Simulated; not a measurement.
# Ta2Te2, r2SCAN with spin-orbit coupling: a self-consistent calculation at fixed positions

Program: an electronic-structure code (development build), plane waves with its own PAW datasets. The cell is a known structure type with other elements put in, at an estimated volume. It was generated, and needn't be a real material.

## Input

Lengths are in Å, energies in eV and positions fractional. Keys for the starting density, mixing and convergence are left out.

```yaml
crystal:
  lattice:
    - [0.0, 3.818941, 0.0]
    - [3.818941, 0.0, 0.0]
    - [1.90947, 1.90947, -6.531191]
  atoms:
    - { symbol: Ta, position: [0.0, 0.0, 0.0] }
    - { symbol: Ta, position: [0.75, 0.25, 0.5] }
    - { symbol: Te, position: [0.5, 0.5, 0.0] }
    - { symbol: Te, position: [0.25, 0.75, 0.5] }
kpoints:
  mp_grid: { grid: [5, 5, 3], shift: [0.5, 0.5, 0.0] }
magnetization:
  noncollinear: true
  spin_orbit: true
scf:
  occupations: { method: fermi_dirac }
hamiltonian:
  pseudopotentials: { kind: paw_fr }
  xc: r2scan
basis:
  ecutwfc: 500
```

## Result

- Free energy: -33803.9300 eV per cell, -8450.9825 eV per atom (its zero depends on the PAW datasets)
- Energy extrapolated to zero smearing: -33803.8700 eV per cell
- Valence electrons: 58
- k-points at the start of the run: 24
- Spin: spinor wavefunctions, with every site's spin moment under 0.01 μB

Electrons near each atom are the smooth valence density's integral over a sphere (radii in Å: Ta 1.40, Te 1.40). The spheres may overlap, only waves up to 11 Å⁻¹ are summed, and the values aren't ionic charges.

| Atom | Electrons |
|---|---|
| Ta 1 | 11.10 |
| Ta 2 | 11.10 |
| Te 3 | 14.39 |
| Te 4 | 14.39 |

Long-wave Fourier components of the smooth valence density, as its integral over the cell times exp(-iG·r), in electrons:

| h k l | d, Å | Re | Im |
|---|---|---|---|
| 0 1 1 | 3.666 | -2.92 | -2.92 |
| 1 0 0 | 3.666 | -2.92 | -2.92 |
| 0 1 0 | 3.666 | -2.92 | 2.92 |
| 1 0 1 | 3.666 | -2.92 | 2.92 |
| 0 0 2 | 3.266 | 34.4 | 0.00 |
| 0 1 2 | 2.871 | -2.87 | 2.87 |
| 0 1 -1 | 2.871 | -2.87 | -2.87 |
| 1 0 2 | 2.871 | -2.87 | -2.87 |
| 1 0 -1 | 2.871 | -2.87 | 2.87 |
| 1 1 0 | 2.495 | 25.7 | 0.00 |
| 1 1 2 | 2.495 | 25.7 | 0.00 |
| 1 -1 1 | 2.495 | 25.7 | 0.00 |
| 1 -1 -1 | 2.495 | 25.7 | 0.00 |
| 0 1 3 | 2.156 | -2.57 | -2.57 |

This state isn't known to be the ground state.
